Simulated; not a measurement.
# C4Zn2N4Cd, r2SCAN: a self-consistent calculation at fixed positions

Program: an electronic-structure code (development build), plane waves with its own PAW datasets. The cell is a crystal's, with a point defect. It was generated, and needn't be a real material.

## Input

Lengths are in Å, energies in eV and positions fractional. Keys for the starting density, mixing and convergence are left out.

```yaml
crystal:
  lattice:
    - [6.35744, 0.044396, -0.094063]
    - [0.044396, 6.438922, -0.042295]
    - [-0.094063, -0.042295, 6.214967]
  atoms:
    - { symbol: C, position: [0.171158, 0.182588, 0.169754] }
    - { symbol: C, position: [0.183089, 0.816216, 0.799026] }
    - { symbol: C, position: [0.802245, 0.810611, 0.205642] }
    - { symbol: C, position: [0.813696, 0.157541, 0.786232] }
    - { symbol: Zn, position: [0.998801, 0.991809, 0.991437] }
    - { symbol: Zn, position: [0.503809, 0.505227, 0.483307] }
    - { symbol: "N", position: [0.310572, 0.294156, 0.28504] }
    - { symbol: "N", position: [0.309324, 0.699011, 0.69534] }
    - { symbol: "N", position: [0.700479, 0.700593, 0.316] }
    - { symbol: "N", position: [0.679601, 0.264991, 0.679698] }
    - { symbol: Cd, position: [0.480183, 0.001711, 0.462864] }
kpoints:
  mp_grid: { grid: [3, 3, 3], shift: [0.5, 0.5, 0.0] }
magnetization:
  spin_polarized: false
scf:
  occupations: { method: fermi_dirac }
  lower_state_search: "off"
hamiltonian:
  pseudopotentials: { kind: paw }
  xc: r2scan
total_charge: 1
basis:
  ecutwfc: 500
```

## Result

- Free energy: -17459.9208 eV per cell, -1587.2655 eV per atom (its zero depends on the PAW datasets)
- Energy extrapolated to zero smearing: -17459.8521 eV per cell
- Valence electrons: 79
- k-points at the start of the run: 14
- Spin: not polarised

Electrons near each atom are the smooth valence density's integral over a sphere (radii in Å: C 1.06, Zn 1.40, N 1.02, Cd 1.40). The spheres may overlap, only waves up to 11 Å⁻¹ are summed, and the values aren't ionic charges.

| Atom | Electrons |
|---|---|
| C 1 | 3.94 |
| C 2 | 4.10 |
| C 3 | 4.33 |
| C 4 | 4.13 |
| Zn 5 | 11.65 |
| Zn 6 | 10.93 |
| N 7 | 4.94 |
| N 8 | 5.03 |
| N 9 | 5.23 |
| N 10 | 5.07 |
| Cd 11 | 18.54 |

Long-wave Fourier components of the smooth valence density, as its integral over the cell times exp(-iG·r), in electrons:

| h k l | d, Å | Re | Im |
|---|---|---|---|
| 0 1 0 | 6.438 | 19.5 | 0.77 |
| 1 0 0 | 6.355 | -18.8 | -1.65 |
| 0 0 1 | 6.213 | -19.0 | -4.50 |
| 1 1 0 | 4.554 | 6.73 | -0.36 |
| 1 0 -1 | 4.510 | 39.1 | -5.01 |
| 0 1 -1 | 4.500 | 6.89 | 0.69 |
| 1 -1 0 | 4.492 | 7.33 | -1.78 |
| 0 1 1 | 4.442 | 6.57 | -1.13 |
| 1 0 1 | 4.378 | 38.8 | 5.09 |
| 1 1 -1 | 3.728 | 16.0 | -22.1 |
| 1 -1 -1 | 3.661 | 17.2 | 19.6 |
| 1 1 1 | 3.620 | 12.0 | 26.1 |
| 1 -1 1 | 3.620 | 14.5 | -16.2 |
| 0 2 0 | 3.219 | 13.5 | -2.16 |

This state isn't known to be the ground state.
